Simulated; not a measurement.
# Si2Ag2Gd, a composed functional: a self-consistent calculation at fixed positions

Program: an electronic-structure code (development build), plane waves with its own PAW datasets. The cell is strained, with displaced atoms. It was generated, and needn't be a real material.

## Input

Lengths are in Å, energies in eV and positions fractional. Keys for the starting density, mixing and convergence are left out.

```yaml
crystal:
  lattice:
    - [-0.116279, 4.088167, 0.119051]
    - [4.414522, -0.116279, -0.112222]
    - [2.293881, 1.832377, -5.099129]
  atoms:
    - { symbol: Si, position: [0.380384, 0.376248, 0.254147] }
    - { symbol: Si, position: [0.63762, 0.625537, 0.742755] }
    - { symbol: Ag, position: [0.748413, 0.257742, 0.499446] }
    - { symbol: Ag, position: [0.241225, 0.758668, 0.495615] }
    - { symbol: Gd, position: [0.997251, 0.992051, 0.003326] }
kpoints:
  mp_grid: { grid: [5, 5, 4], shift: [0.5, 0.5, 0.5] }
magnetization:
  spin_polarized: false
scf:
  occupations: { method: fermi_dirac }
  lower_state_search: "off"
hamiltonian:
  pseudopotentials: { kind: paw }
  xc: { exchange: { b88: 0.72, pbe: 0.28 }, correlation: pbe }
basis:
  ecutwfc: 420
```

## Result

- Free energy: -25830.5146 eV per cell, -5166.1029 eV per atom (its zero depends on the PAW datasets)
- Energy extrapolated to zero smearing: -25830.0790 eV per cell
- Valence electrons: 64
- k-points at the start of the run: 50
- Spin: not polarised

Electrons near each atom are the smooth valence density's integral over a sphere (radii in Å: Si 1.40, Ag 1.40, Gd 1.40). The spheres may overlap, only waves up to 11 Å⁻¹ are summed, and the values aren't ionic charges.

| Atom | Electrons |
|---|---|
| Si 1 | 3.59 |
| Si 2 | 3.55 |
| Ag 3 | 18.46 |
| Ag 4 | 18.45 |
| Gd 5 | 15.82 |

Long-wave Fourier components of the smooth valence density, as its integral over the cell times exp(-iG·r), in electrons:

| h k l | d, Å | Re | Im |
|---|---|---|---|
| 0 0 1 | 5.091 | -18.2 | -0.81 |
| 0 1 1 | 4.121 | 10.6 | 0.36 |
| 0 1 0 | 3.969 | 10.1 | 0.66 |
| 1 0 0 | 3.863 | 10.7 | 0.39 |
| 1 0 1 | 3.714 | 8.87 | 0.03 |
| 1 -1 0 | 3.074 | -12.5 | -2.65 |
| 1 1 1 | 2.917 | -12.5 | 0.45 |
| 0 1 2 | 2.758 | 10.5 | 0.11 |
| 1 -1 -1 | 2.728 | 32.9 | 1.51 |
| 1 0 -1 | 2.685 | 10.4 | 0.29 |
| 0 1 -1 | 2.624 | 9.89 | 0.67 |
| 0 0 2 | 2.546 | 29.7 | 0.28 |
| 1 -1 1 | 2.544 | 30.7 | 1.72 |
| 1 1 0 | 2.539 | 30.8 | 0.20 |

This state isn't known to be the ground state.
